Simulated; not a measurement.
# Zr8O23Ba8, r2SCAN: a self-consistent calculation at fixed positions

Program: an electronic-structure code (development build), plane waves with its own PAW datasets. The cell is a crystal's, with a point defect. It was generated, and needn't be a real material.

## Input

Lengths are in Å, energies in eV and positions fractional. Keys for the starting density, mixing and convergence are left out.

```yaml
crystal:
  lattice:
    - [8.4337422, 0.0, 0.0]
    - [0.0, 8.4337422, 0.0]
    - [0.0, 0.0, 8.4337422]
  atoms:
    - { symbol: Zr, position: [0.0, 0.0, 0.0] }
    - { symbol: Zr, position: [0.0, 0.0, 0.5] }
    - { symbol: Zr, position: [0.0, 0.5, 0.0] }
    - { symbol: Zr, position: [0.0, 0.5, 0.5] }
    - { symbol: Zr, position: [0.5, 0.0, 0.0] }
    - { symbol: Zr, position: [0.5, 0.0, 0.5] }
    - { symbol: Zr, position: [0.5, 0.5, 0.0], spin: 0.5 }
    - { symbol: Zr, position: [0.5, 0.5, 0.5], spin: 0.5 }
    - { symbol: O, position: [0.25, 0.0, 0.0] }
    - { symbol: O, position: [0.25, 0.0, 0.5] }
    - { symbol: O, position: [0.25, 0.5, 0.0] }
    - { symbol: O, position: [0.25, 0.5, 0.5] }
    - { symbol: O, position: [0.75, 0.0, 0.0] }
    - { symbol: O, position: [0.75, 0.0, 0.5] }
    - { symbol: O, position: [0.75, 0.5, 0.0] }
    - { symbol: O, position: [0.75, 0.5, 0.5] }
    - { symbol: O, position: [0.0, 0.25, 0.0] }
    - { symbol: O, position: [0.0, 0.25, 0.5] }
    - { symbol: O, position: [0.0, 0.75, 0.0] }
    - { symbol: O, position: [0.0, 0.75, 0.5] }
    - { symbol: O, position: [0.5, 0.25, 0.0] }
    - { symbol: O, position: [0.5, 0.25, 0.5] }
    - { symbol: O, position: [0.5, 0.75, 0.0] }
    - { symbol: O, position: [0.5, 0.75, 0.5] }
    - { symbol: O, position: [0.0, 0.0, 0.25] }
    - { symbol: O, position: [0.0, 0.0, 0.75] }
    - { symbol: O, position: [0.0, 0.5, 0.25] }
    - { symbol: O, position: [0.0, 0.5, 0.75] }
    - { symbol: O, position: [0.5, 0.0, 0.25] }
    - { symbol: O, position: [0.5, 0.0, 0.75] }
    - { symbol: O, position: [0.5, 0.5, 0.25] }
    - { symbol: Ba, position: [0.25, 0.25, 0.25] }
    - { symbol: Ba, position: [0.25, 0.25, 0.75] }
    - { symbol: Ba, position: [0.25, 0.75, 0.25] }
    - { symbol: Ba, position: [0.25, 0.75, 0.75] }
    - { symbol: Ba, position: [0.75, 0.25, 0.25] }
    - { symbol: Ba, position: [0.75, 0.25, 0.75] }
    - { symbol: Ba, position: [0.75, 0.75, 0.25] }
    - { symbol: Ba, position: [0.75, 0.75, 0.75] }
kpoints:
  mp_grid: { grid: [2, 2, 2], shift: [0.5, 0.5, 0.5] }
magnetization:
  spin_polarized: true
scf:
  occupations: { method: fermi_dirac, width: 0.0121 }
hamiltonian:
  pseudopotentials: { kind: paw }
  xc: r2scan
basis:
  ecutwfc: 500
total_charge: 1
```

## Result

- Free energy: -94442.5640 eV per cell, -2421.6042 eV per atom (its zero depends on the PAW datasets)
- Energy extrapolated to zero smearing: -94442.5640 eV per cell
- Valence electrons: 313
- k-points at the start of the run: 1
- Spin: collinear

Electrons near each atom are the smooth valence density's integral over a sphere (radii in Å: Zr 1.40, O 0.95, Ba 1.40). The spheres may overlap, only waves up to 11 Å⁻¹ are summed, and the values aren't ionic charges. The spin moments are the program's own, from other spheres that don't overlap.

| Atom | Electrons | Spin moment, μB |
|---|---|---|
| Zr 1 | 10.32 | 0.00 |
| Zr 2 | 10.32 | 0.00 |
| Zr 3 | 10.32 | 0.00 |
| Zr 4 | 10.32 | 0.00 |
| Zr 5 | 10.32 | 0.00 |
| Zr 6 | 10.32 | 0.00 |
| Zr 7 | 10.20 | 0.05 |
| Zr 8 | 10.20 | 0.05 |
| O 9 | 5.75 | 0.00 |
| O 10 | 5.75 | 0.00 |
| O 11 | 5.74 | 0.00 |
| O 12 | 5.74 | 0.00 |
| O 13 | 5.75 | 0.00 |
| O 14 | 5.75 | 0.00 |
| O 15 | 5.74 | 0.00 |
| O 16 | 5.74 | 0.00 |
| O 17 | 5.75 | 0.00 |
| O 18 | 5.75 | 0.00 |
| O 19 | 5.75 | 0.00 |
| O 20 | 5.75 | 0.00 |
| O 21 | 5.74 | 0.00 |
| O 22 | 5.74 | 0.00 |
| O 23 | 5.74 | 0.00 |
| O 24 | 5.74 | 0.00 |
| O 25 | 5.75 | 0.00 |
| O 26 | 5.74 | 0.01 |
| O 27 | 5.74 | 0.00 |
| O 28 | 5.74 | 0.00 |
| O 29 | 5.74 | 0.00 |
| O 30 | 5.74 | 0.00 |
| O 31 | 5.72 | 0.04 |
| Ba 32 | 7.34 | 0.00 |
| Ba 33 | 7.35 | 0.02 |
| Ba 34 | 7.34 | 0.00 |
| Ba 35 | 7.35 | 0.02 |
| Ba 36 | 7.34 | 0.00 |
| Ba 37 | 7.35 | 0.02 |
| Ba 38 | 7.34 | 0.00 |
| Ba 39 | 7.35 | 0.02 |

Long-wave Fourier components of the smooth valence density, as its integral over the cell times exp(-iG·r), in electrons:

| h k l | d, Å | Re | Im |
|---|---|---|---|
| 0 0 1 | 8.434 | 0.00 | -5.92 |
| 0 1 0 | 8.434 | 6.02 | 0.00 |
| 1 0 0 | 8.434 | 6.02 | 0.00 |
| 0 1 1 | 5.964 | 0.00 | 5.72 |
| 0 1 -1 | 5.964 | 0.00 | -5.72 |
| 1 0 1 | 5.964 | 0.00 | 5.72 |
| 1 0 -1 | 5.964 | 0.00 | -5.72 |
| 1 1 0 | 5.964 | -5.78 | 0.00 |
| 1 -1 0 | 5.964 | -5.78 | 0.00 |
| 1 1 1 | 4.869 | 0.00 | -5.54 |
| 1 1 -1 | 4.869 | 0.00 | 5.54 |
| 1 -1 1 | 4.869 | 0.00 | -5.54 |
| 1 -1 -1 | 4.869 | 0.00 | 5.54 |
| 0 0 2 | 4.217 | 67.1 | 0.00 |

This state isn't known to be the ground state.
